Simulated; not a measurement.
# O8Cl2Cs2, BLYP: a self-consistent calculation at fixed positions

Program: an electronic-structure code (development build), plane waves with its own PAW datasets. The cell is a known structure type with other elements put in, then strained and with its atoms displaced. It was generated, and needn't be a real material.

## Input

Lengths are in Å, energies in eV and positions fractional. Keys for the starting density, mixing and convergence are left out.

```yaml
crystal:
  lattice:
    - [0.038698, 5.609771, -0.033148]
    - [5.477938, 0.038698, 0.137212]
    - [2.581513, 2.866948, -7.147301]
  atoms:
    - { symbol: O, position: [0.675392, 0.466926, 0.118669] }
    - { symbol: O, position: [0.216361, 0.479917, 0.627518] }
    - { symbol: O, position: [0.208519, 0.432839, 0.134303] }
    - { symbol: O, position: [0.212338, 0.915834, 0.624578] }
    - { symbol: O, position: [0.088302, 0.820981, 0.376826] }
    - { symbol: O, position: [0.557126, 0.792094, 0.8588] }
    - { symbol: O, position: [0.536591, 0.810761, 0.384284] }
    - { symbol: O, position: [0.50901, 0.33626, 0.877152] }
    - { symbol: Cl, position: [0.520262, 0.502565, 0.97399] }
    - { symbol: Cl, position: [0.227363, 0.738096, 0.52595] }
    - { symbol: Cs, position: [0.980434, 0.010852, 0.001015] }
    - { symbol: Cs, position: [0.725045, 0.246726, 0.499353] }
kpoints:
  mp_grid: { grid: [4, 4, 3], shift: [0.0, 0.0, 0.5] }
magnetization:
  spin_polarized: false
scf:
  occupations: { method: fermi_dirac }
  lower_state_search: "off"
hamiltonian:
  pseudopotentials: { kind: paw }
  xc: blyp
basis:
  ecutwfc: 420
```

## Result

- Free energy: -18085.0946 eV per cell, -1507.0912 eV per atom (its zero depends on the PAW datasets)
- Energy extrapolated to zero smearing: -18085.0945 eV per cell
- Valence electrons: 80
- k-points at the start of the run: 26
- Spin: not polarised

Electrons near each atom are the smooth valence density's integral over a sphere (radii in Å: O 0.95, Cl 1.28, Cs 1.40). The spheres may overlap, only waves up to 11 Å⁻¹ are summed, and the values aren't ionic charges.

| Atom | Electrons |
|---|---|
| O 1 | 5.57 |
| O 2 | 6.01 |
| O 3 | 5.56 |
| O 4 | 5.98 |
| O 5 | 5.63 |
| O 6 | 5.73 |
| O 7 | 5.65 |
| O 8 | 6.02 |
| Cl 9 | 8.95 |
| Cl 10 | 9.72 |
| Cs 11 | 6.69 |
| Cs 12 | 6.69 |

Long-wave Fourier components of the smooth valence density, as its integral over the cell times exp(-iG·r), in electrons:

| h k l | d, Å | Re | Im |
|---|---|---|---|
| 0 0 1 | 7.192 | -0.71 | 2.16 |
| 1 0 1 | 5.248 | -3.05 | 4.66 |
| 1 0 0 | 5.204 | -9.28 | -8.27 |
| 0 1 0 | 5.202 | -7.38 | 8.21 |
| 0 1 1 | 5.032 | -8.75 | -8.40 |
| 1 1 1 | 3.946 | -2.89 | 0.13 |
| 1 -1 0 | 3.889 | 1.69 | 0.59 |
| 0 1 -1 | 3.699 | -10.8 | -11.9 |
| 1 0 2 | 3.667 | -11.3 | -10.3 |
| 1 0 -1 | 3.623 | -11.5 | 14.5 |
| 0 0 2 | 3.596 | 14.9 | -0.09 |
| 0 1 2 | 3.521 | -8.80 | 10.3 |
| 1 1 0 | 3.499 | 17.7 | 0.90 |
| 1 -1 1 | 3.486 | 19.7 | 0.76 |

This state isn't known to be the ground state.
